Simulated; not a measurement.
# SnScPd2, LDA: a self-consistent calculation at fixed positions

Program: an electronic-structure code (development build), plane waves with its own PAW datasets. The cell is disordered. It was generated, and needn't be a real material.

## Input

Lengths are in Å, energies in eV and positions fractional. Keys for the starting density, mixing and convergence are left out.

```yaml
crystal:
  lattice:
    - [4.924703, 0.404751, -0.447483]
    - [-0.764221, 3.562519, -0.885911]
    - [-0.318018, 0.757517, 4.094891]
  atoms:
    - { symbol: Sn, position: [0.001344, 0.516914, 0.656952] }
    - { symbol: Sc, position: [0.394035, 0.066425, 0.485501] }
    - { symbol: Pd, position: [0.861041, 0.119557, 0.116474] }
    - { symbol: Pd, position: [0.489492, 0.563776, 0.016186] }
kpoints:
  mp_grid: { grid: [4, 5, 5], shift: [0.0, 0.0, 0.0] }
magnetization:
  spin_polarized: false
scf:
  occupations: { method: fermi_dirac, width: 0.0521 }
  lower_state_search: "off"
hamiltonian:
  pseudopotentials: { kind: paw }
  xc: lda
basis:
  ecutwfc: 420
```

## Result

- Free energy: -21659.5669 eV per cell, -5414.8917 eV per atom (its zero depends on the PAW datasets)
- Energy extrapolated to zero smearing: -21659.5527 eV per cell
- Valence electrons: 61
- k-points at the start of the run: 51
- Spin: not polarised

Electrons near each atom are the smooth valence density's integral over a sphere (radii in Å: Sn 1.40, Sc 1.40, Pd 1.40). The spheres may overlap, only waves up to 11 Å⁻¹ are summed, and the values aren't ionic charges.

| Atom | Electrons |
|---|---|
| Sn 1 | 12.42 |
| Sc 2 | 9.56 |
| Pd 3 | 17.42 |
| Pd 4 | 17.41 |

Long-wave Fourier components of the smooth valence density, as the integral over the cell of the density times exp(-iG·r), in electrons:

| h k l | d, Å | Re | Im |
|---|---|---|---|
| 1 0 0 | 4.875 | -1.03 | 5.18 |
| 0 0 1 | 4.122 | 11.2 | -3.12 |
| 0 1 0 | 3.723 | -5.36 | -5.94 |
| 1 0 -1 | 3.420 | -12.3 | 6.95 |
| 1 -1 0 | 3.132 | -1.38 | 10.9 |
| 1 0 1 | 2.932 | 0.01 | 12.9 |
| 0 1 -1 | 2.850 | 0.25 | 12.0 |
| 1 1 0 | 2.812 | 8.00 | -2.84 |
| 0 1 1 | 2.684 | -10.4 | -10.1 |
| 1 -1 -1 | 2.554 | 7.56 | 23.1 |
| 1 1 -1 | 2.484 | 25.4 | 11.0 |
| 2 0 0 | 2.438 | 15.6 | 15.6 |
| 1 -1 1 | 2.437 | 21.0 | 10.5 |
| 2 0 -1 | 2.257 | -3.35 | -2.03 |

This state isn't known to be the ground state.
